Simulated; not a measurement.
# Na2Re4O8, a composed functional: a self-consistent calculation at fixed positions

Program: an electronic-structure code (development build), plane waves with its own PAW datasets. The cell is a known structure type with other elements put in, then strained and with its atoms displaced. It was generated, and needn't be a real material.

## Input

Lengths are in Å, energies in eV and positions fractional. Keys for the starting density, mixing and convergence are left out.

```yaml
crystal:
  lattice:
    - [-0.003105, 5.617858, -0.00619]
    - [5.633152, -0.003105, -0.004169]
    - [2.818521, 2.812569, -4.7237]
  atoms:
    - { symbol: Na, position: [0.381101, 0.132951, 0.740887] }
    - { symbol: Na, position: [0.648586, 0.878457, 0.23863] }
    - { symbol: Re, position: [0.514723, 0.51834, 0.991068] }
    - { symbol: Re, position: [0.020676, 0.50938, 0.491271] }
    - { symbol: Re, position: [0.995261, 0.497406, 0.028975] }
    - { symbol: Re, position: [0.982417, 0.960256, 0.525573] }
    - { symbol: O, position: [0.349752, 0.456371, 0.374559] }
    - { symbol: O, position: [0.955129, 0.273342, 0.873584] }
    - { symbol: O, position: [0.783681, 0.186258, 0.331849] }
    - { symbol: O, position: [0.670677, 0.891671, 0.854037] }
    - { symbol: O, position: [0.656665, 0.534223, 0.633588] }
    - { symbol: O, position: [0.010554, 0.746858, 0.134137] }
    - { symbol: O, position: [0.216825, 0.831844, 0.618594] }
    - { symbol: O, position: [0.295987, 0.134068, 0.15145] }
kpoints:
  mp_grid: { grid: [4, 4, 4], shift: [0.5, 0.5, 0.5] }
magnetization:
  spin_polarized: false
scf:
  occupations: { method: cold, width: 0.0502 }
  lower_state_search: "off"
hamiltonian:
  pseudopotentials: { kind: paw }
  xc: { exchange: { slater: 0.52, rpbe: 0.48 }, correlation: lyp }
basis:
  ecutwfc: 420
```

## Result

- Free energy: -50127.4843 eV per cell, -3580.5346 eV per atom (its zero depends on the PAW datasets)
- Energy extrapolated to zero smearing: -50127.4844 eV per cell
- Valence electrons: 126
- k-points at the start of the run: 32
- Spin: not polarised

Electrons near each atom are the smooth valence density's integral over a sphere (radii in Å: Na 1.40, Re 1.40, O 0.95). The spheres may overlap, only waves up to 11 Å⁻¹ are summed, and the values aren't ionic charges.

| Atom | Electrons |
|---|---|
| Na 1 | 8.59 |
| Na 2 | 8.75 |
| Re 3 | 14.32 |
| Re 4 | 14.83 |
| Re 5 | 14.86 |
| Re 6 | 15.05 |
| O 7 | 5.93 |
| O 8 | 5.78 |
| O 9 | 5.93 |
| O 10 | 5.87 |
| O 11 | 5.84 |
| O 12 | 5.84 |
| O 13 | 5.92 |
| O 14 | 5.76 |

Long-wave Fourier components of the smooth valence density, as its integral over the cell times exp(-iG·r), in electrons:

| h k l | d, Å | Re | Im |
|---|---|---|---|
| 0 1 1 | 4.840 | -10.8 | 0.27 |
| 0 1 0 | 4.834 | -11.2 | 3.11 |
| 1 0 1 | 4.832 | -11.6 | 0.49 |
| 1 0 0 | 4.823 | 15.0 | 3.00 |
| 0 0 1 | 4.718 | -0.06 | -1.33 |
| 1 -1 0 | 3.980 | 1.69 | -1.28 |
| 1 1 1 | 3.976 | 0.14 | -3.96 |
| 1 1 2 | 3.044 | 9.16 | 2.06 |
| 1 -1 1 | 3.043 | 9.48 | 4.45 |
| 1 -1 -1 | 3.042 | -8.81 | 1.42 |
| 1 1 0 | 3.036 | -9.37 | 3.43 |
| 0 2 1 | 2.817 | -3.69 | -2.72 |
| 2 0 1 | 2.809 | 6.47 | 2.33 |
| 0 1 2 | 2.748 | -13.4 | 2.33 |

This state isn't known to be the ground state.
